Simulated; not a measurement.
# Ag2Ce2, r2SCAN: a self-consistent calculation at fixed positions

Program: an electronic-structure code (development build), plane waves with its own PAW datasets. The cell is strained, with displaced atoms. It was generated, and needn't be a real material.

## Input

Lengths are in Å, energies in eV and positions fractional. Keys for the starting density, mixing and convergence are left out.

```yaml
crystal:
  lattice:
    - [7.472586, 0.026269, 0.005312]
    - [0.013134, 3.641289, 0.02536]
    - [0.002656, 0.02536, 3.791193]
  atoms:
    - { symbol: Ag, position: [0.0169, 0.019504, 0.962273] }
    - { symbol: Ag, position: [0.508822, 0.994789, 0.039636] }
    - { symbol: Ce, position: [0.247019, 0.500884, 0.532916] }
    - { symbol: Ce, position: [0.742429, 0.480286, 0.505094] }
kpoints:
  mp_grid: { grid: [3, 5, 5], shift: [0.0, 0.0, 0.5] }
magnetization:
  spin_polarized: false
scf:
  occupations: { method: fermi_dirac }
  lower_state_search: standard
hamiltonian:
  pseudopotentials: { kind: paw }
  xc: r2scan
basis:
  ecutwfc: 500
```

## Result

- Free energy: -28387.2666 eV per cell, -7096.8166 eV per atom (its zero depends on the PAW datasets)
- Energy extrapolated to zero smearing: -28387.0469 eV per cell
- Valence electrons: 62
- k-points at the start of the run: 38
- Spin: not polarised

Electrons near each atom are the smooth valence density's integral over a sphere (radii in Å: Ag 1.40, Ce 1.40). The spheres may overlap, only waves up to 11 Å⁻¹ are summed, and the values aren't ionic charges.

| Atom | Electrons |
|---|---|
| Ag 1 | 18.16 |
| Ag 2 | 18.16 |
| Ce 3 | 9.29 |
| Ce 4 | 9.28 |

Long-wave Fourier components of the smooth valence density, as its integral over the cell times exp(-iG·r), in electrons:

| h k l | d, Å | Re | Im |
|---|---|---|---|
| 1 0 0 | 7.472 | -0.36 | -0.91 |
| 0 0 1 | 3.791 | 15.9 | 1.34 |
| 2 0 0 | 3.736 | 16.3 | -5.51 |
| 0 1 0 | 3.641 | 16.6 | -2.00 |
| 1 0 1 | 3.383 | 1.61 | 5.83 |
| 1 0 -1 | 3.379 | -1.33 | -7.39 |
| 1 1 0 | 3.282 | 0.46 | -2.67 |
| 1 -1 0 | 3.264 | -0.46 | 1.42 |
| 2 0 1 | 2.663 | 29.3 | -4.14 |
| 2 0 -1 | 2.659 | 28.7 | -2.09 |
| 0 1 1 | 2.644 | 29.4 | -1.56 |
| 2 1 0 | 2.617 | 28.7 | -3.73 |
| 0 1 -1 | 2.608 | 28.1 | 0.39 |
| 2 -1 0 | 2.598 | 29.1 | -2.56 |

This state isn't known to be the ground state.
